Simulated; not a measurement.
# Fe4Na4O8, PBE: a self-consistent calculation at fixed positions

Program: an electronic-structure code (development build), plane waves with its own PAW datasets. The cell matches entry 1008191 of the Crystallography Open Database, at 0.980 times its volume per atom.

## Input

Lengths are in Å, energies in eV and positions fractional. Keys for the starting density, mixing and convergence are left out.

```yaml
crystal:
  lattice:
    - [5.63466773, 0.0, 0.0]
    - [0.0, 7.0890319, 0.0]
    - [0.0, 0.0, 5.34160938]
  atoms:
    - { symbol: Fe, position: [0.062, 0.13, 0.0] }
    - { symbol: Fe, position: [0.938, 0.87, 0.5] }
    - { symbol: Fe, position: [0.438, 0.63, 0.5] }
    - { symbol: Fe, position: [0.562, 0.37, 0.0] }
    - { symbol: Na, position: [0.416, 0.151, 0.489] }
    - { symbol: Na, position: [0.584, 0.849, 0.989] }
    - { symbol: Na, position: [0.084, 0.651, 0.989] }
    - { symbol: Na, position: [0.916, 0.349, 0.489] }
    - { symbol: O, position: [0.043, 0.084, 0.339] }
    - { symbol: O, position: [0.957, 0.916, 0.839] }
    - { symbol: O, position: [0.457, 0.584, 0.839] }
    - { symbol: O, position: [0.543, 0.416, 0.339] }
    - { symbol: O, position: [0.38, 0.153, 0.927] }
    - { symbol: O, position: [0.62, 0.847, 0.427] }
    - { symbol: O, position: [0.12, 0.653, 0.427] }
    - { symbol: O, position: [0.88, 0.347, 0.927] }
kpoints:
  mp_grid: { grid: [3, 3, 4], shift: [0.0, 0.0, 0.0] }
magnetization:
  spin_polarized: true
scf:
  occupations: { method: fermi_dirac }
hamiltonian:
  pseudopotentials: { kind: paw }
  xc: pbe
basis:
  ecutwfc: 420
```

## Result

- Free energy: -28411.3180 eV per cell, -1775.7074 eV per atom (its zero depends on the PAW datasets)
- Energy extrapolated to zero smearing: -28411.3175 eV per cell
- Valence electrons: 148
- k-points at the start of the run: 19 (the crystal's symmetry wasn't imposed)
- Spin: collinear
- Total spin moment of the cell: about 0.0 μB

Electrons near each atom are the smooth valence density's integral over a sphere (radii in Å: Fe 1.40, Na 1.40, O 0.95). The spheres may overlap, only waves up to 11 Å⁻¹ are summed, and the values aren't ionic charges. The spin moments are the program's own, from other spheres that don't overlap.

| Atom | Electrons | Spin moment, μB |
|---|---|---|
| Fe 1 | 16.55 | -3.18 |
| Fe 2 | 16.55 | 3.18 |
| Fe 3 | 16.55 | -3.19 |
| Fe 4 | 16.55 | 3.19 |
| Na 5 | 8.46 | 0.00 |
| Na 6 | 8.46 | 0.00 |
| Na 7 | 8.46 | 0.00 |
| Na 8 | 8.46 | 0.00 |
| O 9 | 5.73 | 0.00 |
| O 10 | 5.73 | 0.00 |
| O 11 | 5.73 | 0.00 |
| O 12 | 5.73 | 0.00 |
| O 13 | 5.69 | -0.02 |
| O 14 | 5.69 | 0.02 |
| O 15 | 5.69 | -0.02 |
| O 16 | 5.69 | 0.02 |

Long-wave Fourier components of the smooth valence density, as its integral over the cell times exp(-iG·r), in electrons:

| h k l | d, Å | Re | Im |
|---|---|---|---|
| 1 1 0 | 4.411 | 27.2 | 0.00 |
| 1 -1 0 | 4.411 | 27.2 | 0.00 |
| 0 1 1 | 4.266 | -3.08 | -23.8 |
| 0 1 -1 | 4.266 | 3.08 | -23.8 |
| 0 2 0 | 3.545 | -9.15 | 0.00 |
| 1 1 1 | 3.401 | -1.02 | -8.66 |
| 1 1 -1 | 3.401 | 1.02 | -8.66 |
| 1 -1 1 | 3.401 | -1.02 | -8.66 |
| 1 -1 -1 | 3.401 | 1.02 | -8.66 |
| 1 2 0 | 3.000 | -45.7 | 0.00 |
| 1 -2 0 | 3.000 | 45.7 | 0.00 |
| 2 0 0 | 2.817 | 59.7 | 0.00 |
| 0 0 2 | 2.671 | 69.9 | 31.8 |
| 2 1 0 | 2.618 | 5.80 | 0.00 |

This state isn't known to be the ground state.
